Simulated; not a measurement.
# Co2Fe2, PBE: a self-consistent calculation at fixed positions

Program: an electronic-structure code (development build), plane waves with its own PAW datasets. The cell is a crystal's, with a point defect. It was generated, and needn't be a real material.

## Input

Lengths are in Å, energies in eV and positions fractional. Keys for the starting density, mixing and convergence are left out.

```yaml
crystal:
  lattice:
    - [5.666651, 0.020991, 0.007527]
    - [0.010495, 2.837375, -0.017529]
    - [0.003763, -0.017529, 2.856443]
  atoms:
    - { symbol: Co, position: [0.000819, 0.985185, 0.026537] }
    - { symbol: Fe, position: [0.505378, 0.013507, 0.039511] }
    - { symbol: Fe, position: [0.239599, 0.454379, 0.500868] }
    - { symbol: Co, position: [0.735715, 0.468352, 0.493543] }
kpoints:
  mp_grid: { grid: [3, 6, 6], shift: [0.0, 0.0, 0.0] }
magnetization:
  spin_polarized: false
scf:
  occupations: { method: fermi_dirac }
  lower_state_search: "off"
hamiltonian:
  pseudopotentials: { kind: paw }
  xc: pbe
basis:
  ecutwfc: 420
```

## Result

- Free energy: -19211.3258 eV per cell, -4802.8315 eV per atom (its zero depends on the PAW datasets)
- Energy extrapolated to zero smearing: -19211.0906 eV per cell
- Valence electrons: 66
- k-points at the start of the run: 56
- Spin: not polarised

Electrons near each atom are the smooth valence density's integral over a sphere (radii in Å: Co 1.39, Fe 1.40). The spheres may overlap, only waves up to 11 Å⁻¹ are summed, and the values aren't ionic charges.

| Atom | Electrons |
|---|---|
| Co 1 | 16.84 |
| Fe 2 | 15.99 |
| Fe 3 | 15.93 |
| Co 4 | 16.90 |

Long-wave Fourier components of the smooth valence density, as its integral over the cell times exp(-iG·r), in electrons:

| h k l | d, Å | Re | Im |
|---|---|---|---|
| 1 0 0 | 5.667 | 0.63 | 1.45 |
| 0 0 1 | 2.856 | -0.50 | -5.25 |
| 0 1 0 | 2.837 | 0.60 | -5.39 |
| 2 0 0 | 2.833 | 0.27 | -4.52 |
| 1 0 1 | 2.553 | 2.30 | -0.19 |
| 1 0 -1 | 2.548 | 1.11 | -1.54 |
| 1 1 0 | 2.545 | 0.93 | 0.89 |
| 1 -1 0 | 2.529 | 2.15 | -3.02 |
| 0 1 -1 | 2.025 | 35.2 | 7.79 |
| 2 0 1 | 2.014 | 35.1 | -1.15 |
| 2 1 0 | 2.012 | 34.4 | 6.46 |
| 2 0 -1 | 2.009 | 35.4 | 5.45 |
| 0 1 1 | 2.001 | 34.6 | 1.15 |
| 2 -1 0 | 1.997 | 35.5 | -2.31 |

This state isn't known to be the ground state.
